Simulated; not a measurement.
# Na2As4In2K4, PBEsol: a self-consistent calculation at fixed positions

Program: an electronic-structure code (development build), plane waves with its own PAW datasets. The cell is a slab in vacuum. It was generated, and needn't be a real material.

## Input

Lengths are in Å, energies in eV and positions fractional. Keys for the starting density, mixing and convergence are left out.

```yaml
crystal:
  lattice:
    - [6.798781, 0.0, 0.0]
    - [-3.855125, 12.931163, 0.0]
    - [0.0, 0.0, 20.74340807]
  atoms:
    - { symbol: Na, position: [0.1621, 0.745915, 0.52512581] }
    - { symbol: Na, position: [0.591216, 0.730726, 0.52026151] }
    - { symbol: As, position: [0.552711, 0.121081, 0.46881985] }
    - { symbol: As, position: [0.34079, 0.761497, 0.40976873] }
    - { symbol: As, position: [0.76164, 0.539949, 0.51723243] }
    - { symbol: As, position: [0.989122, 0.907315, 0.53566179] }
    - { symbol: In, position: [0.720427, 0.955579, 0.41377665] }
    - { symbol: In, position: [0.24588, 0.954007, 0.42235957] }
    - { symbol: K, position: [0.680642, 0.282603, 0.58893867] }
    - { symbol: K, position: [0.10103, 0.190633, 0.48460278] }
    - { symbol: K, position: [0.530954, 0.979887, 0.59023127] }
    - { symbol: K, position: [0.239859, 0.494241, 0.47632445] }
kpoints:
  mp_grid: { grid: [3, 2, 1], shift: [0.0, 0.0, 0.0] }
magnetization:
  spin_polarized: false
scf:
  occupations: { method: fermi_dirac }
  lower_state_search: "off"
hamiltonian:
  pseudopotentials: { kind: paw }
  xc: pbesol
efield:
  axis: 3
  dipole_correction: true
basis:
  ecutwfc: 420
```

## Result

- Free energy: -39316.2054 eV per cell, -3276.3505 eV per atom (its zero depends on the PAW datasets)
- Energy extrapolated to zero smearing: -39316.0358 eV per cell
- Valence electrons: 140
- k-points at the start of the run: 4
- Spin: not polarised

Electrons near each atom are the smooth valence density's integral over a sphere (radii in Å: Na 1.40, As 1.40, In 1.40, K 1.40). The spheres may overlap, only waves up to 11 Å⁻¹ are summed, and the values aren't ionic charges.

| Atom | Electrons |
|---|---|
| Na 1 | 8.37 |
| Na 2 | 8.27 |
| As 3 | 13.86 |
| As 4 | 13.78 |
| As 5 | 13.69 |
| As 6 | 13.81 |
| In 7 | 11.27 |
| In 8 | 11.32 |
| K 9 | 7.81 |
| K 10 | 7.80 |
| K 11 | 7.83 |
| K 12 | 7.80 |

Long-wave Fourier components of the smooth valence density, as the integral over the cell of the density times exp(-iG·r), in electrons:

| h k l | d, Å | Re | Im |
|---|---|---|---|
| 0 0 1 | 20.743 | -129 | -8.97 |
| 0 1 0 | 12.931 | 33.8 | 25.4 |
| 0 1 1 | 10.974 | -21.2 | -31.7 |
| 0 1 -1 | 10.974 | -36.4 | -14.1 |
| 0 0 2 | 10.372 | 99.7 | 14.4 |
| 0 1 2 | 8.091 | 5.22 | 31.3 |
| 0 1 -2 | 8.091 | 26.1 | 1.27 |
| 0 0 3 | 6.915 | -62.3 | -14.3 |
| 1 -1 0 | 6.629 | -20.9 | -7.99 |
| 1 0 0 | 6.515 | -14.0 | 1.55 |
| 0 2 0 | 6.466 | 10.2 | 4.12 |
| 1 -1 1 | 6.315 | 25.2 | 13.5 |
| 1 -1 -1 | 6.315 | 8.19 | 3.88 |
| 1 0 1 | 6.216 | -0.73 | 2.52 |

This state isn't known to be the ground state.
